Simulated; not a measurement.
# NiSnF6, PBEsol: a self-consistent calculation at fixed positions

Program: an electronic-structure code (development build), plane waves with its own PAW datasets. The cell matches entry 1537436 of the Crystallography Open Database, at 0.974 times its volume per atom.

## Input

Lengths are in Å, energies in eV and positions fractional. Keys for the starting density, mixing and convergence are left out.

```yaml
crystal:
  lattice:
    - [2.553575, 4.422918, 0.0]
    - [-2.553575, 4.422918, 0.0]
    - [-2.553575, 1.474303, 4.547732]
  atoms:
    - { symbol: Ni, position: [0.5, 0.0, 0.5] }
    - { symbol: Sn, position: [0.0, 0.0, 0.0] }
    - { symbol: F, position: [0.421, 0.56, 0.249] }
    - { symbol: F, position: [0.019, 0.172, 0.249] }
    - { symbol: F, position: [0.809, 0.77, 0.249] }
    - { symbol: F, position: [0.579, 0.44, 0.751] }
    - { symbol: F, position: [0.981, 0.828, 0.751] }
    - { symbol: F, position: [0.191, 0.23, 0.751] }
kpoints:
  mp_grid: { grid: [4, 5, 4], shift: [0.5, 0.0, 0.0] }
magnetization:
  spin_polarized: false
scf:
  occupations: { method: cold, width: 0.0271 }
  lower_state_search: "off"
hamiltonian:
  pseudopotentials: { kind: paw }
  xc: pbesol
basis:
  ecutwfc: 420
```

## Result

- Free energy: -16554.3852 eV per cell, -2069.2981 eV per atom (its zero depends on the PAW datasets)
- Energy extrapolated to zero smearing: -16554.3831 eV per cell
- Valence electrons: 74
- k-points at the start of the run: 40
- Spin: not polarised

Electrons near each atom are the smooth valence density's integral over a sphere (radii in Å: Ni 1.38, Sn 1.40, F 0.96). The spheres may overlap, only waves up to 11 Å⁻¹ are summed, and the values aren't ionic charges.

| Atom | Electrons |
|---|---|
| Ni 1 | 16.61 |
| Sn 2 | 13.17 |
| F 3 | 6.69 |
| F 4 | 6.69 |
| F 5 | 6.69 |
| F 6 | 6.69 |
| F 7 | 6.69 |
| F 8 | 6.69 |

Long-wave Fourier components of the smooth valence density, as its integral over the cell times exp(-iG·r), in electrons:

| h k l | d, Å | Re | Im |
|---|---|---|---|
| 0 0 1 | 4.548 | -4.78 | 0.00 |
| 1 0 0 | 4.207 | 0.82 | 0.00 |
| 1 1 0 | 4.207 | 0.82 | 0.00 |
| 0 1 1 | 4.207 | 0.82 | 0.00 |
| 1 0 -1 | 3.711 | 19.8 | 0.00 |
| 1 1 1 | 3.711 | 19.8 | 0.00 |
| 0 1 0 | 3.711 | 19.8 | 0.00 |
| 0 1 2 | 2.701 | 23.5 | 0.00 |
| 1 0 1 | 2.701 | 23.5 | 0.00 |
| 1 1 -1 | 2.701 | 23.5 | 0.00 |
| 1 2 1 | 2.554 | 6.28 | 0.00 |
| 1 -1 -1 | 2.554 | 6.28 | 0.00 |
| 2 1 0 | 2.554 | 6.28 | 0.00 |
| 1 0 -2 | 2.322 | -9.79 | 0.00 |

This state isn't known to be the ground state.
